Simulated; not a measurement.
# Sr2Cu3Mo2O2, B3LYP: a self-consistent calculation at fixed positions

Program: an electronic-structure code (development build), plane waves with its own PAW datasets. The cell is a known structure type with other elements put in, then strained and with its atoms displaced. It was generated, and needn't be a real material.

## Input

Lengths are in Å, energies in eV and positions fractional. Keys for the starting density, mixing and convergence are left out.

```yaml
crystal:
  lattice:
    - [0.05902, 3.786503, 0.07248]
    - [3.807141, 0.05902, -0.019158]
    - [1.977598, 1.754344, -8.576465]
  atoms:
    - { symbol: Sr, position: [0.607187, 0.611515, 0.80832] }
    - { symbol: Sr, position: [0.412107, 0.422996, 0.19332] }
    - { symbol: Cu, position: [0.97729, 0.018218, 0.001907] }
    - { symbol: Mo, position: [0.1691, 0.187124, 0.653775] }
    - { symbol: Mo, position: [0.838696, 0.826111, 0.342969] }
    - { symbol: Cu, position: [0.252276, 0.761558, 0.511099] }
    - { symbol: Cu, position: [0.760314, 0.259657, 0.50721] }
    - { symbol: O, position: [0.992452, 0.495664, 0.995429] }
    - { symbol: O, position: [0.500292, 0.987159, 0.001467] }
kpoints:
  mp_grid: { grid: [3, 3, 1], shift: [0, 0, 0] }
magnetization:
  spin_polarized: false
scf:
  occupations: { method: fermi_dirac }
hamiltonian:
  pseudopotentials: { kind: paw }
  xc: b3lyp
basis:
  ecutwfc: 420
```

## Result

The hybrid ran on the mesh above. Its free energy and density were then corrected to a 5×5×2 mesh, by adding the change that a BLYP run showed between the two meshes.

- Free energy: -38071.7072 eV per cell, -4230.1897 eV per atom (its zero depends on the PAW datasets)
- Valence electrons: 117
- k-points at the start of the run: 5
- Spin: not polarised

Electrons near each atom are the smooth valence density's integral over a sphere (radii in Å: Sr 1.40, Cu 1.40, Mo 1.40, O 0.95). The spheres may overlap, only waves up to 11 Å⁻¹ are summed, and the values aren't ionic charges.

| Atom | Electrons |
|---|---|
| Sr 1 | 8.36 |
| Sr 2 | 8.33 |
| Cu 3 | 19.73 |
| Mo 4 | 13.09 |
| Mo 5 | 12.87 |
| Cu 6 | 19.60 |
| Cu 7 | 19.65 |
| O 8 | 5.76 |
| O 9 | 5.76 |

Long-wave Fourier components of the smooth valence density, as its integral over the cell times exp(-iG·r), in electrons:

| h k l | d, Å | Re | Im |
|---|---|---|---|
| 0 0 1 | 8.598 | -14.8 | 1.82 |
| 0 0 2 | 4.299 | 42.5 | -4.06 |
| 1 0 0 | 3.725 | 16.3 | 2.81 |
| 0 1 1 | 3.724 | 15.1 | -1.06 |
| 0 1 0 | 3.707 | 14.0 | -0.80 |
| 1 0 1 | 3.665 | 13.4 | 3.03 |
| 1 0 -1 | 3.215 | -0.35 | 2.79 |
| 0 1 2 | 3.187 | 1.73 | -2.29 |
| 0 1 -1 | 3.154 | 1.09 | -0.46 |
| 1 0 2 | 3.102 | 1.01 | 2.21 |
| 0 0 3 | 2.866 | 1.60 | 5.25 |
| 1 1 1 | 2.726 | -0.15 | 1.87 |
| 1 -1 0 | 2.642 | -1.39 | 3.59 |
| 1 1 0 | 2.614 | 27.7 | -3.13 |

This state isn't known to be the ground state.
